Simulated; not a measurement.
# MnC2O2F2, PBE: a self-consistent calculation at fixed positions

Program: an electronic-structure code (development build), plane waves with its own PAW datasets. The system is an isolated atom, molecule or cluster in a periodic box.

## Input

Lengths are in Å, energies in eV and positions fractional. Keys for the starting density, mixing and convergence are left out.

```yaml
crystal:
  lattice:
    - [15.567112, 0.0, 0.0]
    - [0.0, 14.2305, 0.0]
    - [0.0, 0.0, 13.575308]
  atoms:
    - { symbol: Mn, position: [0.525861966, 0.532248167, 0.52008673], spin: 4.5 }
    - { symbol: C, position: [0.397771983, 0.482310055, 0.554770814] }
    - { symbol: O, position: [0.332014625, 0.450850116, 0.568701357] }
    - { symbol: C, position: [0.626695971, 0.429651878, 0.527336428] }
    - { symbol: O, position: [0.667985375, 0.363199367, 0.540694129] }
    - { symbol: F, position: [0.555079685, 0.636800633, 0.619271346] }
    - { symbol: F, position: [0.533412498, 0.585980381, 0.380728654] }
kpoints:
  mp_grid: { grid: [1, 1, 1], shift: [0.0, 0.0, 0.0] }
magnetization:
  spin_polarized: true
scf:
  occupations: { method: fermi_dirac }
hamiltonian:
  pseudopotentials: { kind: paw }
  xc: pbe
basis:
  ecutwfc: 420
```

## Result

- Free energy: -7148.0936 eV per cell, -1021.1562 eV per atom (its zero depends on the PAW datasets)
- Energy extrapolated to zero smearing: -7148.0911 eV per cell
- Valence electrons: 49
- k-points at the start of the run: 1
- Spin: collinear
- Total spin moment of the cell: about 5.0 μB

Electrons near each atom are the smooth valence density's integral over a sphere (radii in Å: Mn 1.40, C 1.06, O 0.95, F 0.96). The spheres may overlap, only waves up to 11 Å⁻¹ are summed, and the values aren't ionic charges. The spin moments are the program's own, from other spheres that don't overlap.

| Atom | Electrons | Spin moment, μB |
|---|---|---|
| Mn 1 | 14.10 | 3.66 |
| C 2 | 4.79 | 0.01 |
| O 3 | 5.96 | 0.03 |
| C 4 | 4.66 | 0.01 |
| O 5 | 5.91 | 0.03 |
| F 6 | 6.60 | 0.16 |
| F 7 | 6.60 | 0.16 |

Long-wave Fourier components of the smooth valence density, as its integral over the cell times exp(-iG·r), in electrons:

| h k l | d, Å | Re | Im |
|---|---|---|---|
| 1 0 0 | 15.567 | -39.6 | 6.77 |
| 0 1 0 | 14.230 | -41.5 | 3.88 |
| 0 0 1 | 13.575 | -43.0 | 7.64 |
| 1 1 0 | 10.503 | 33.9 | -10.9 |
| 1 -1 0 | 10.503 | 33.8 | 3.33 |
| 1 0 1 | 10.231 | 34.6 | -10.8 |
| 1 0 -1 | 10.231 | 34.2 | -1.06 |
| 0 1 1 | 9.823 | 37.5 | -7.45 |
| 0 1 -1 | 9.823 | 36.1 | 4.05 |
| 1 1 1 | 8.307 | -31.4 | 11.3 |
| 1 1 -1 | 8.307 | -29.8 | 5.04 |
| 1 -1 1 | 8.307 | -30.2 | 2.36 |
| 1 -1 -1 | 8.307 | -27.9 | -5.35 |
| 2 0 0 | 7.784 | 19.9 | -11.9 |

This state isn't known to be the ground state.
